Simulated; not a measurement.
# TeTh, a composed functional: a self-consistent calculation at fixed positions

Program: an electronic-structure code (development build), plane waves with its own PAW datasets. The cell is a known structure type with other elements put in, then strained and with its atoms displaced. It was generated, and needn't be a real material.

## Input

Lengths are in Å, energies in eV and positions fractional. Keys for the starting density, mixing and convergence are left out.

```yaml
crystal:
  lattice:
    - [3.876098, 0.020012, 0.014278]
    - [0.020012, 3.82454, 0.015489]
    - [0.014278, 0.015489, 3.851806]
  atoms:
    - { symbol: Te, position: [0.560332, 0.521423, 0.521018] }
    - { symbol: Th, position: [0.871465, 0.109298, 0.011052] }
kpoints:
  mp_grid: { grid: [3, 4, 3], shift: [0, 0, 0] }
magnetization:
  spin_polarized: false
scf:
  occupations: { method: fermi_dirac }
hamiltonian:
  pseudopotentials: { kind: paw }
  xc:
    exchange: hjs_pbesol
    correlation: pbesol
    exx: { coeff: 0.201, omega: 0.291 }
basis:
  ecutwfc: 420
```

## Result

The hybrid ran on the mesh above. Its free energy and density were then corrected to a 5×5×5 mesh, by adding the change that a PBEsol run showed between the two meshes.

- Free energy: -20016.9783 eV per cell, -10008.4891 eV per atom (its zero depends on the PAW datasets)
- Valence electrons: 28
- k-points at the start of the run: 19
- Spin: not polarised

Electrons near each atom are the smooth valence density's integral over a sphere (radii in Å: Te 1.40, Th 1.40). The spheres may overlap, only waves up to 11 Å⁻¹ are summed, and the values aren't ionic charges.

| Atom | Electrons |
|---|---|
| Te 1 | 14.45 |
| Th 2 | 8.69 |

Long-wave Fourier components of the smooth valence density, as its integral over the cell times exp(-iG·r), in electrons:

| h k l | d, Å | Re | Im |
|---|---|---|---|
| 1 0 0 | 3.876 | -6.61 | 8.53 |
| 0 0 1 | 3.852 | -5.43 | 1.09 |
| 0 1 0 | 3.824 | -6.80 | -2.16 |
| 1 0 1 | 2.742 | 9.80 | -2.18 |
| 1 1 0 | 2.736 | 10.6 | -3.88 |
| 0 1 1 | 2.725 | 10.4 | -4.30 |
| 1 0 -1 | 2.722 | 10.3 | 0.20 |
| 1 -1 0 | 2.708 | 8.45 | 0.79 |
| 0 1 -1 | 2.703 | 10.9 | -1.71 |
| 1 1 1 | 2.242 | -3.91 | 4.24 |
| 1 1 -1 | 2.219 | -4.81 | 2.83 |
| 1 -1 -1 | 2.216 | -6.68 | 2.27 |
| 1 -1 1 | 2.215 | -6.02 | 3.96 |
| 2 0 0 | 1.938 | 3.98 | -2.95 |

This state isn't known to be the ground state.
